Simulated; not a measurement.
# La3Au, a composed functional: a self-consistent calculation at fixed positions

Program: an electronic-structure code (development build), plane waves with its own PAW datasets. The cell is a known structure type with other elements put in, at an estimated volume. It was generated, and needn't be a real material.

## Input

Lengths are in Å, energies in eV and positions fractional. Keys for the starting density, mixing and convergence are left out.

```yaml
crystal:
  lattice:
    - [5.071048, 0.0, 0.0]
    - [0.0, 5.071048, 0.0]
    - [0.0, 0.0, 5.071048]
  atoms:
    - { symbol: La, position: [0.0, 0.5, 0.5] }
    - { symbol: La, position: [0.5, 0.0, 0.5] }
    - { symbol: La, position: [0.5, 0.5, 0.0] }
    - { symbol: Au, position: [0.0, 0.0, 0.0] }
kpoints:
  mp_grid: { grid: [4, 4, 4], shift: [0.5, 0.5, 0.5] }
magnetization:
  spin_polarized: false
scf:
  occupations: { method: fermi_dirac, width: 0.0563 }
  lower_state_search: "off"
hamiltonian:
  pseudopotentials: { kind: paw }
  xc: { exchange: { rpw86: 0.28, rpbe: 0.72 }, correlation: vwn5 }
basis:
  ecutwfc: 420
```

## Result

- Free energy: -32292.1176 eV per cell, -8073.0294 eV per atom (its zero depends on the PAW datasets)
- Energy extrapolated to zero smearing: -32292.0747 eV per cell
- Valence electrons: 52
- k-points at the start of the run: 4
- Spin: not polarised

Electrons near each atom are the smooth valence density's integral over a sphere (radii in Å: La 1.40, Au 1.40). The spheres may overlap, only waves up to 11 Å⁻¹ are summed, and the values aren't ionic charges.

| Atom | Electrons |
|---|---|
| La 1 | 8.32 |
| La 2 | 8.32 |
| La 3 | 8.32 |
| Au 4 | 17.78 |

Long-wave Fourier components of the smooth valence density, as its integral over the cell times exp(-iG·r), in electrons:

| h k l | d, Å | Re | Im |
|---|---|---|---|
| 0 0 1 | 5.071 | 8.52 | 0.00 |
| 0 1 0 | 5.071 | 8.52 | 0.00 |
| 1 0 0 | 5.071 | 8.52 | 0.00 |
| 0 1 1 | 3.586 | 8.40 | 0.00 |
| 0 1 -1 | 3.586 | 8.40 | 0.00 |
| 1 0 1 | 3.586 | 8.40 | 0.00 |
| 1 0 -1 | 3.586 | 8.40 | 0.00 |
| 1 1 0 | 3.586 | 8.40 | 0.00 |
| 1 -1 0 | 3.586 | 8.40 | 0.00 |
| 1 1 1 | 2.928 | 23.0 | 0.00 |
| 1 1 -1 | 2.928 | 23.0 | 0.00 |
| 1 -1 1 | 2.928 | 23.0 | 0.00 |
| 1 -1 -1 | 2.928 | 23.0 | 0.00 |
| 0 0 2 | 2.535 | 18.3 | 0.00 |

This state isn't known to be the ground state.
